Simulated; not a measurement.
# Lu2Cl2O2, a composed functional: a self-consistent calculation at fixed positions

Program: an electronic-structure code (development build), plane waves with its own PAW datasets. The cell is a known structure type with other elements put in, at an estimated volume. It was generated, and needn't be a real material.

## Input

Lengths are in Å, energies in eV and positions fractional. Keys for the starting density, mixing and convergence are left out.

```yaml
crystal:
  lattice:
    - [3.6184, 0.0, 0.0]
    - [0.0, 3.6184, 0.0]
    - [0.0, 0.0, 8.029568]
  atoms:
    - { symbol: Lu, position: [0.75, 0.75, 0.36724] }
    - { symbol: Lu, position: [0.25, 0.25, 0.63276] }
    - { symbol: Cl, position: [0.25, 0.25, 0.1718] }
    - { symbol: Cl, position: [0.75, 0.75, 0.8282] }
    - { symbol: O, position: [0.75, 0.25, 0.5] }
    - { symbol: O, position: [0.25, 0.75, 0.5] }
kpoints:
  mp_grid: { grid: [5, 5, 3], shift: [0.5, 0.5, 0.0] }
magnetization:
  spin_polarized: false
scf:
  occupations: { method: fermi_dirac }
  lower_state_search: "off"
hamiltonian:
  pseudopotentials: { kind: paw }
  xc: { exchange: { pbe: 0.85, b88: 0.15 }, correlation: pbe }
basis:
  ecutwfc: 420
```

## Result

- Free energy: -32782.9538 eV per cell, -5463.8256 eV per atom (its zero depends on the PAW datasets)
- Energy extrapolated to zero smearing: -32782.9538 eV per cell
- Valence electrons: 76
- k-points at the start of the run: 12
- Spin: not polarised

Electrons near each atom are the smooth valence density's integral over a sphere (radii in Å: Lu 1.40, Cl 1.28, O 0.95). The spheres may overlap, only waves up to 11 Å⁻¹ are summed, and the values aren't ionic charges.

| Atom | Electrons |
|---|---|
| Lu 1 | 23.31 |
| Lu 2 | 23.31 |
| Cl 3 | 6.23 |
| Cl 4 | 6.23 |
| O 5 | 5.91 |
| O 6 | 5.91 |

Long-wave Fourier components of the smooth valence density, as the integral over the cell of the density times exp(-iG·r), in electrons:

| h k l | d, Å | Re | Im |
|---|---|---|---|
| 0 0 1 | 8.030 | -36.9 | 0.00 |
| 0 0 2 | 4.015 | 1.40 | 0.00 |
| 0 1 1 | 3.299 | 19.7 | 0.00 |
| 0 1 -1 | 3.299 | -19.7 | 0.00 |
| 1 0 1 | 3.299 | 19.7 | 0.00 |
| 1 0 -1 | 3.299 | -19.7 | 0.00 |
| 0 1 2 | 2.688 | -37.0 | 0.00 |
| 0 1 -2 | 2.688 | 37.0 | 0.00 |
| 1 0 2 | 2.688 | -37.0 | 0.00 |
| 1 0 -2 | 2.688 | 37.0 | 0.00 |
| 0 0 3 | 2.676 | 11.7 | 0.00 |
| 1 1 0 | 2.559 | -28.3 | 0.00 |
| 1 -1 0 | 2.559 | 28.3 | 0.00 |
| 1 1 1 | 2.438 | 10.1 | 0.00 |

This state isn't known to be the ground state.
